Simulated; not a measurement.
# Se4C6Bi4, PBEsol: a self-consistent calculation at fixed positions

Program: an electronic-structure code (development build), plane waves with its own PAW datasets. The cell is a slab in vacuum. It was generated, and needn't be a real material.

## Input

Lengths are in Å, energies in eV and positions fractional. Keys for the starting density, mixing and convergence are left out.

```yaml
crystal:
  lattice:
    - [7.060057, 0.0, 0.0]
    - [2.24264, -6.447802, 0.0]
    - [0.0, 0.0, 12.878661]
  atoms:
    - { symbol: Se, position: [0.086504, 0.823832, 0.071834] }
    - { symbol: Se, position: [0.444153, 0.029722, 0.320534] }
    - { symbol: Se, position: [0.759175, 0.323827, 0.065508] }
    - { symbol: Se, position: [0.907487, 0.58086, 0.25457] }
    - { symbol: C, position: [0.165227, 0.282489, 0.275422] }
    - { symbol: C, position: [0.423396, 0.574112, 0.068904] }
    - { symbol: Bi, position: [0.231467, 0.284608, 0.07884] }
    - { symbol: Bi, position: [0.631684, 0.832146, 0.061601] }
    - { symbol: C, position: [0.77007, 0.437505, 0.369779] }
    - { symbol: C, position: [0.592, 0.203911, 0.177809] }
    - { symbol: Bi, position: [0.453727, 0.54746, 0.29415] }
    - { symbol: Bi, position: [0.936285, 0.066017, 0.284538] }
    - { symbol: C, position: [0.288519, 0.940025, 0.186907] }
    - { symbol: C, position: [0.088224, 0.665221, 0.380367] }
kpoints:
  mp_grid: { grid: [3, 3, 1], shift: [0.0, 0.0, 0.0] }
magnetization:
  spin_polarized: false
scf:
  occupations: { method: fermi_dirac }
  lower_state_search: "off"
hamiltonian:
  pseudopotentials: { kind: paw }
  xc: pbesol
basis:
  ecutwfc: 420
```

## Result

- Free energy: -72117.2129 eV per cell, -5151.2295 eV per atom (its zero depends on the PAW datasets)
- Energy extrapolated to zero smearing: -72117.0535 eV per cell
- Valence electrons: 148
- k-points at the start of the run: 5
- Spin: not polarised

Electrons near each atom are the smooth valence density's integral over a sphere (radii in Å: Se 1.40, C 1.06, Bi 1.40). The spheres may overlap, only waves up to 11 Å⁻¹ are summed, and the values aren't ionic charges.

| Atom | Electrons |
|---|---|
| Se 1 | 14.78 |
| Se 2 | 14.85 |
| Se 3 | 14.84 |
| Se 4 | 14.92 |
| C 5 | 3.32 |
| C 6 | 3.15 |
| Bi 7 | 12.64 |
| Bi 8 | 12.61 |
| C 9 | 3.28 |
| C 10 | 3.26 |
| Bi 11 | 12.68 |
| Bi 12 | 12.64 |
| C 13 | 3.28 |
| C 14 | 3.09 |

Long-wave Fourier components of the smooth valence density, as its integral over the cell times exp(-iG·r), in electrons:

| h k l | d, Å | Re | Im |
|---|---|---|---|
| 0 0 1 | 12.879 | 40.6 | -101 |
| 1 0 0 | 6.668 | 2.50 | 3.46 |
| 0 1 0 | 6.448 | -0.07 | -0.64 |
| 0 0 2 | 6.439 | -16.6 | -17.4 |
| 1 0 1 | 5.921 | 5.36 | 1.29 |
| 1 0 -1 | 5.921 | 3.35 | 5.44 |
| 0 1 1 | 5.766 | -0.62 | 0.32 |
| 0 1 -1 | 5.766 | 2.30 | -0.60 |
| 1 1 0 | 5.656 | -0.74 | -5.65 |
| 1 1 1 | 5.178 | 0.36 | 3.36 |
| 1 1 -1 | 5.178 | 9.44 | -2.97 |
| 1 0 2 | 4.632 | -0.04 | -6.06 |
| 1 0 -2 | 4.632 | -2.65 | 8.83 |
| 0 1 2 | 4.556 | 0.60 | 2.48 |

This state isn't known to be the ground state.
